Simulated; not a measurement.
# SeNO2H, PBE: a self-consistent calculation at fixed positions

Program: an electronic-structure code (development build), plane waves with its own PAW datasets. The system is an isolated atom, molecule or cluster in a periodic box.

## Input

Lengths are in Å, energies in eV and positions fractional. Keys for the starting density, mixing and convergence are left out.

```yaml
crystal:
  lattice:
    - [10.568396, 0.0, 0.0]
    - [0.0, 9.450864, 0.0]
    - [0.0, 0.0, 9.369329]
  atoms:
    - { symbol: Se, position: [0.649122005, 0.607631886, 0.395782644] }
    - { symbol: "N", position: [0.511082151, 0.582994145, 0.488129497] }
    - { symbol: O, position: [0.501712279, 0.486479402, 0.604217356] }
    - { symbol: O, position: [0.433760336, 0.392368114, 0.571959229] }
    - { symbol: H, position: [0.350877995, 0.39955576, 0.593332129] }
kpoints:
  mp_grid: { grid: [1, 1, 1], shift: [0.0, 0.0, 0.0] }
magnetization:
  spin_polarized: false
scf:
  occupations: { method: fermi_dirac, width: 0.0196 }
  lower_state_search: "off"
hamiltonian:
  pseudopotentials: { kind: paw }
  xc: pbe
basis:
  ecutwfc: 420
```

## Result

- Free energy: -6994.7111 eV per cell, -1398.9422 eV per atom (its zero depends on the PAW datasets)
- Energy extrapolated to zero smearing: -6994.7111 eV per cell
- Valence electrons: 34
- k-points at the start of the run: 1
- Spin: not polarised

Electrons near each atom are the smooth valence density's integral over a sphere (radii in Å: Se 1.40, N 1.02, O 0.95, H 0.66). The spheres may overlap, only waves up to 11 Å⁻¹ are summed, and the values aren't ionic charges.

| Atom | Electrons |
|---|---|
| Se 1 | 15.29 |
| N 2 | 5.06 |
| O 3 | 6.36 |
| O 4 | 6.47 |
| H 5 | 1.24 |

Long-wave Fourier components of the smooth valence density, as its integral over the cell times exp(-iG·r), in electrons:

| h k l | d, Å | Re | Im |
|---|---|---|---|
| 1 0 0 | 10.568 | -25.8 | 9.75 |
| 0 1 0 | 9.451 | -27.0 | 7.32 |
| 0 0 1 | 9.369 | -27.4 | -3.13 |
| 1 1 0 | 7.045 | 11.5 | -11.1 |
| 1 -1 0 | 7.045 | 30.1 | -3.53 |
| 1 0 1 | 7.011 | 29.4 | -7.45 |
| 1 0 -1 | 7.011 | 12.6 | -6.90 |
| 0 1 1 | 6.654 | 29.7 | -4.01 |
| 0 1 -1 | 6.654 | 14.0 | -7.11 |
| 1 1 1 | 5.631 | -21.3 | 12.8 |
| 1 1 -1 | 5.631 | 1.65 | 3.80 |
| 1 -1 1 | 5.631 | -25.3 | -0.08 |
| 1 -1 -1 | 5.631 | -23.2 | 5.10 |
| 2 0 0 | 5.284 | 9.10 | -9.10 |

This state isn't known to be the ground state.
